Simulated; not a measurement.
# Cl4Ga2Au2, r2SCAN: a self-consistent calculation at fixed positions

Program: an electronic-structure code (development build), plane waves with its own PAW datasets. The cell is a known structure type with other elements put in, at an estimated volume. It was generated, and needn't be a real material.

## Input

Lengths are in Å, energies in eV and positions fractional. Keys for the starting density, mixing and convergence are left out.

```yaml
crystal:
  lattice:
    - [3.698141, 0.0, 0.0]
    - [-1.849071, 3.20269, 0.0]
    - [0.0, 0.0, 15.172747]
  atoms:
    - { symbol: Cl, position: [0.3333, 0.6667, 0.0792] }
    - { symbol: Cl, position: [0.6666, 0.3333, 0.5792] }
    - { symbol: Cl, position: [0.3333, 0.6667, 0.4208] }
    - { symbol: Cl, position: [0.6667, 0.3334, 0.9208] }
    - { symbol: Ga, position: [0.0, 0.0, 0.0] }
    - { symbol: Ga, position: [0.0, 0.0, 0.5] }
    - { symbol: Au, position: [0.3333, 0.6667, 0.25] }
    - { symbol: Au, position: [0.6666, 0.3333, 0.75] }
kpoints:
  mp_grid: { grid: [6, 6, 2], shift: [0.0, 0.0, 0.0] }
magnetization:
  spin_polarized: false
scf:
  occupations: { method: fermi_dirac, width: 0.0297 }
  lower_state_search: "off"
hamiltonian:
  pseudopotentials: { kind: paw }
  xc: r2scan
basis:
  ecutwfc: 500
```

## Result

- Free energy: -38240.7347 eV per cell, -4780.0918 eV per atom (its zero depends on the PAW datasets)
- Energy extrapolated to zero smearing: -38240.7268 eV per cell
- Valence electrons: 92
- k-points at the start of the run: 40
- Spin: not polarised

Electrons near each atom are the smooth valence density's integral over a sphere (radii in Å: Cl 1.28, Ga 1.40, Au 1.40). The spheres may overlap, only waves up to 11 Å⁻¹ are summed, and the values aren't ionic charges.

| Atom | Electrons |
|---|---|
| Cl 1 | 6.33 |
| Cl 2 | 6.33 |
| Cl 3 | 6.33 |
| Cl 4 | 6.33 |
| Ga 5 | 12.11 |
| Ga 6 | 12.11 |
| Au 7 | 17.62 |
| Au 8 | 17.62 |

Long-wave Fourier components of the smooth valence density, as its integral over the cell times exp(-iG·r), in electrons:

| h k l | d, Å | Re | Im |
|---|---|---|---|
| 0 0 2 | 7.586 | 2.51 | 0.00 |
| 0 0 4 | 3.793 | 40.9 | 0.00 |
| 0 1 0 | 3.203 | -1.28 | 0.00 |
| 1 -1 0 | 3.203 | -1.29 | -0.01 |
| 1 0 0 | 3.203 | -1.29 | -0.01 |
| 0 1 1 | 3.134 | 27.1 | 0.00 |
| 0 1 -1 | 3.134 | -27.1 | 0.00 |
| 1 -1 1 | 3.134 | 27.1 | 0.01 |
| 1 -1 -1 | 3.134 | -27.1 | -0.01 |
| 1 0 1 | 3.134 | -27.1 | -0.01 |
| 1 0 -1 | 3.134 | 27.1 | 0.01 |
| 0 1 2 | 2.950 | 25.8 | 0.00 |
| 0 1 -2 | 2.950 | 25.8 | 0.00 |
| 1 -1 2 | 2.950 | 25.8 | 0.00 |

This state isn't known to be the ground state.
